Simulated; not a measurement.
# SnH6K2O6, a composed functional: a self-consistent calculation at fixed positions

Program: an electronic-structure code (development build), plane waves with its own PAW datasets. The cell is a known structure type with other elements put in, at an estimated volume, with no exact symmetry. It was generated, and needn't be a real material.

## Input

Lengths are in Å, energies in eV and positions fractional. Keys for the starting density, mixing and convergence are left out.

```yaml
crystal:
  lattice:
    - [3.22985887, 1.90441252, 4.19961506]
    - [-3.19072574, 1.9244768, 4.16077837]
    - [0.03694299, -3.70339559, 4.12471085]
  atoms:
    - { symbol: Sn, position: [0.999447, 0.002023, 0.012017] }
    - { symbol: H, position: [0.23658, 0.354967, 0.800892] }
    - { symbol: H, position: [0.809702, 0.242722, 0.351778] }
    - { symbol: H, position: [0.358707, 0.798663, 0.236435] }
    - { symbol: H, position: [0.763685, 0.647514, 0.194064] }
    - { symbol: H, position: [0.202743, 0.767847, 0.630407] }
    - { symbol: H, position: [0.643268, 0.203142, 0.762565] }
    - { symbol: K, position: [0.280768, 0.30189, 0.284322] }
    - { symbol: K, position: [0.702724, 0.717432, 0.718482] }
    - { symbol: O, position: [0.29596, 0.1753, 0.787068] }
    - { symbol: O, position: [0.795984, 0.290264, 0.172466] }
    - { symbol: O, position: [0.171321, 0.804433, 0.28962] }
    - { symbol: O, position: [0.68882, 0.826022, 0.209452] }
    - { symbol: O, position: [0.208025, 0.701767, 0.816493] }
    - { symbol: O, position: [0.819117, 0.207998, 0.689151] }
kpoints:
  mp_grid: { grid: [4, 4, 4], shift: [0.0, 0.5, 0.0] }
magnetization:
  spin_polarized: false
scf:
  occupations: { method: fermi_dirac }
  lower_state_search: "off"
hamiltonian:
  pseudopotentials: { kind: paw }
  xc: { exchange: r2scan, correlation: pbe }
basis:
  ecutwfc: 500
```

## Result

- Free energy: -12637.1684 eV per cell, -842.4779 eV per atom (its zero depends on the PAW datasets)
- Energy extrapolated to zero smearing: -12637.1684 eV per cell
- Valence electrons: 74
- k-points at the start of the run: 32
- Spin: not polarised

Electrons near each atom are the smooth valence density's integral over a sphere (radii in Å: Sn 1.40, H 0.66, K 1.40, O 0.95). The spheres may overlap, only waves up to 11 Å⁻¹ are summed, and the values aren't ionic charges.

| Atom | Electrons |
|---|---|
| Sn 1 | 12.95 |
| H 2 | 1.08 |
| H 3 | 1.07 |
| H 4 | 1.01 |
| H 5 | 1.09 |
| H 6 | 1.02 |
| H 7 | 1.14 |
| K 8 | 7.87 |
| K 9 | 7.88 |
| O 10 | 5.93 |
| O 11 | 5.99 |
| O 12 | 5.97 |
| O 13 | 5.91 |
| O 14 | 5.90 |
| O 15 | 5.92 |

Long-wave Fourier components of the smooth valence density, as its integral over the cell times exp(-iG·r), in electrons:

| h k l | d, Å | Re | Im |
|---|---|---|---|
| 1 0 0 | 5.117 | 11.6 | -0.19 |
| 0 1 0 | 5.100 | 12.3 | -0.16 |
| 0 0 1 | 5.084 | 11.8 | -0.78 |
| 1 1 0 | 4.217 | 8.72 | -0.53 |
| 1 0 1 | 4.165 | 8.18 | -1.45 |
| 1 1 1 | 4.161 | 11.4 | -1.17 |
| 0 1 1 | 4.109 | 8.03 | -0.41 |
| 0 1 -1 | 3.244 | 8.44 | 0.99 |
| 1 0 -1 | 3.226 | 8.20 | 1.14 |
| 1 -1 0 | 3.210 | 8.17 | 1.58 |
| 1 1 -1 | 2.752 | 5.46 | 0.56 |
| 2 1 1 | 2.745 | 4.32 | -1.72 |
| 1 -1 1 | 2.728 | 6.41 | -0.60 |
| 1 2 1 | 2.724 | 3.81 | -1.94 |

This state isn't known to be the ground state.
